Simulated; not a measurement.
# GdP, PBE +U with spin-orbit coupling: a self-consistent calculation at fixed positions

Program: an electronic-structure code (development build), plane waves with its own PAW datasets. The cell is a known structure type with other elements put in, at an estimated volume. It was generated, and needn't be a real material.

## Input

Lengths are in Å, energies in eV and positions fractional. Keys for the starting density, mixing and convergence are left out.

```yaml
crystal:
  lattice:
    - [0.0, 2.81258031, 2.81258031]
    - [2.81258031, 0.0, 2.81258031]
    - [2.81258031, 2.81258031, 0.0]
  atoms:
    - { symbol: Gd, position: [0.0, 0.0, 0.0] }
    - { symbol: P, position: [0.5, 0.5, 0.5] }
kpoints:
  mp_grid: { grid: [6, 6, 6], shift: [0.0, 0.0, 0.0] }
magnetization:
  noncollinear: true
  spin_orbit: true
scf:
  occupations: { method: gaussian, width: 0.0815 }
hamiltonian:
  pseudopotentials: { kind: paw_fr }
  xc: pbe
  hubbard:
    projectors: all-electron-ortho-atomic
    sites: [{ species: Gd, l: f, u: 6.53, j: 0.76 }]
basis:
  ecutwfc: 420
```

## Result

- Free energy: -10095.5441 eV per cell, -5047.7721 eV per atom (its zero depends on the PAW datasets)
- Energy extrapolated to zero smearing: -10095.5320 eV per cell
- Valence electrons: 23
- k-points at the start of the run: 112 (the crystal's symmetry wasn't imposed)
- Spin: spinor wavefunctions, with every site's spin moment under 0.01 μB

Electrons near each atom are the smooth valence density's integral over a sphere (radii in Å: Gd 1.40, P 1.39). The spheres may overlap, only waves up to 11 Å⁻¹ are summed, and the values aren't ionic charges.

| Atom | Electrons |
|---|---|
| Gd 1 | 15.88 |
| P 2 | 4.64 |

Eigenvalues of the Hubbard occupation matrices (spin and orbital together):

- Gd 1 4f: 0.00 0.00 0.00 0.00 0.00 0.00 0.67 0.67 0.99 0.99 1.00 1.00 1.00 1.00

Long-wave Fourier components of the smooth valence density, as its integral over the cell times exp(-iG·r), in electrons:

| h k l | d, Å | Re | Im |
|---|---|---|---|
| 0 1 0 | 3.248 | 9.02 | 0.00 |
| 1 0 0 | 3.248 | 9.02 | 0.00 |
| 0 0 1 | 3.248 | 9.02 | 0.00 |
| 1 1 1 | 3.248 | 9.02 | 0.00 |
| 0 1 1 | 2.813 | 11.5 | 0.00 |
| 1 0 1 | 2.813 | 11.5 | 0.00 |
| 1 1 0 | 2.813 | 11.5 | 0.00 |
| 0 1 -1 | 1.989 | 6.79 | 0.00 |
| 1 0 -1 | 1.989 | 6.79 | 0.00 |
| 1 1 2 | 1.989 | 6.78 | 0.00 |
| 1 2 1 | 1.989 | 6.79 | 0.00 |
| 1 -1 0 | 1.989 | 6.78 | 0.00 |
| 2 1 1 | 1.989 | 6.79 | 0.00 |
| 2 2 1 | 1.696 | 5.02 | 0.00 |

A later search on this cell and these settings reached a state 2794 meV per atom lower, so the state above isn't the ground state.
